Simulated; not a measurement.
# InLi2, a composed functional: a self-consistent calculation at fixed positions

Program: an electronic-structure code (development build), plane waves with its own PAW datasets. The cell is a known structure type with other elements put in, at an estimated volume. It was generated, and needn't be a real material.

## Input

Lengths are in Å, energies in eV and positions fractional. Keys for the starting density, mixing and convergence are left out.

```yaml
crystal:
  lattice:
    - [0.0, 2.906538, 2.906538]
    - [2.906538, 0.0, 2.906538]
    - [2.906538, 2.906538, 0.0]
  atoms:
    - { symbol: In, position: [0.0, 0.0, 0.0] }
    - { symbol: Li, position: [0.25, 0.25, 0.25] }
    - { symbol: Li, position: [0.75, 0.75, 0.75] }
kpoints:
  mp_grid: { grid: [5, 5, 5], shift: [0.0, 0.0, 0.0] }
magnetization:
  spin_polarized: false
scf:
  occupations: { method: fermi_dirac }
  lower_state_search: "off"
hamiltonian:
  pseudopotentials: { kind: paw }
  xc: { exchange: r2scan, correlation: pbesol }
basis:
  ecutwfc: 500
```

## Result

- Free energy: -6030.8351 eV per cell, -2010.2784 eV per atom (its zero depends on the PAW datasets)
- Energy extrapolated to zero smearing: -6030.8053 eV per cell
- Valence electrons: 19
- k-points at the start of the run: 10
- Spin: not polarised

Electrons near each atom are the smooth valence density's integral over a sphere (radii in Å: In 1.40, Li 1.40). The spheres may overlap, only waves up to 11 Å⁻¹ are summed, and the values aren't ionic charges.

| Atom | Electrons |
|---|---|
| In 1 | 11.66 |
| Li 2 | 3.07 |
| Li 3 | 3.07 |

Long-wave Fourier components of the smooth valence density, as its integral over the cell times exp(-iG·r), in electrons:

| h k l | d, Å | Re | Im |
|---|---|---|---|
| 0 0 1 | 3.356 | 8.25 | 0.00 |
| 0 1 0 | 3.356 | 8.25 | 0.00 |
| 1 0 0 | 3.356 | 8.25 | 0.00 |
| 1 1 1 | 3.356 | 8.25 | 0.00 |
| 0 1 1 | 2.906 | 3.72 | 0.00 |
| 1 0 1 | 2.906 | 3.72 | 0.00 |
| 1 1 0 | 2.906 | 3.72 | 0.00 |
| 0 1 -1 | 2.055 | 7.90 | 0.00 |
| 1 0 -1 | 2.055 | 7.90 | 0.00 |
| 1 1 2 | 2.055 | 7.90 | 0.00 |
| 1 2 1 | 2.055 | 7.90 | 0.00 |
| 1 -1 0 | 2.055 | 7.90 | 0.00 |
| 2 1 1 | 2.055 | 7.90 | 0.00 |
| 0 1 2 | 1.753 | 3.81 | 0.00 |

This state isn't known to be the ground state.
